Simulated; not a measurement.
# Cd2I2, PBE: a self-consistent calculation at fixed positions

Program: an electronic-structure code (development build), plane waves with its own PAW datasets. The cell is a known structure type with other elements put in, then strained and with its atoms displaced. It was generated, and needn't be a real material.

## Input

Lengths are in Å, energies in eV and positions fractional. Keys for the starting density, mixing and convergence are left out.

```yaml
crystal:
  lattice:
    - [-0.036368, 4.868347, -0.181756]
    - [4.900361, -0.036368, 0.016601]
    - [2.412359, 2.630993, -5.83966]
  atoms:
    - { symbol: Cd, position: [0.111043, 0.108766, 0.77305] }
    - { symbol: Cd, position: [0.92385, 0.902874, 0.216021] }
    - { symbol: I, position: [0.361302, 0.354891, 0.277146] }
    - { symbol: I, position: [0.654358, 0.633629, 0.704641] }
kpoints:
  mp_grid: { grid: [4, 4, 3], shift: [0.0, 0.0, 0.0] }
magnetization:
  spin_polarized: false
scf:
  occupations: { method: fermi_dirac }
  lower_state_search: "off"
hamiltonian:
  pseudopotentials: { kind: paw }
  xc: pbe
basis:
  ecutwfc: 420
```

## Result

- Free energy: -31536.0585 eV per cell, -7884.0146 eV per atom (its zero depends on the PAW datasets)
- Energy extrapolated to zero smearing: -31536.0584 eV per cell
- Valence electrons: 74
- k-points at the start of the run: 26
- Spin: not polarised

Electrons near each atom are the smooth valence density's integral over a sphere (radii in Å: Cd 1.40, I 1.40). The spheres may overlap, only waves up to 11 Å⁻¹ are summed, and the values aren't ionic charges.

| Atom | Electrons |
|---|---|
| Cd 1 | 18.67 |
| Cd 2 | 18.68 |
| I 3 | 15.09 |
| I 4 | 15.09 |

Long-wave Fourier components of the smooth valence density, as its integral over the cell times exp(-iG·r), in electrons:

| h k l | d, Å | Re | Im |
|---|---|---|---|
| 0 0 1 | 5.745 | -0.20 | -0.16 |
| 1 0 1 | 4.599 | 5.94 | -1.86 |
| 0 1 0 | 4.517 | 9.35 | -1.57 |
| 0 1 1 | 4.497 | 8.34 | -1.53 |
| 1 0 0 | 4.359 | 11.2 | -2.18 |
| 1 -1 0 | 3.475 | 51.8 | -4.07 |
| 1 1 1 | 3.425 | 51.0 | -2.22 |
| 1 0 2 | 3.123 | 2.79 | 1.89 |
| 1 -1 1 | 3.052 | -0.41 | -0.02 |
| 0 1 -1 | 3.026 | 6.23 | 0.47 |
| 0 1 2 | 3.009 | 4.07 | 2.33 |
| 1 1 2 | 3.006 | -3.92 | -0.53 |
| 1 0 -1 | 2.904 | 7.63 | -0.42 |
| 1 -1 -1 | 2.900 | 0.97 | 0.08 |

This state isn't known to be the ground state.
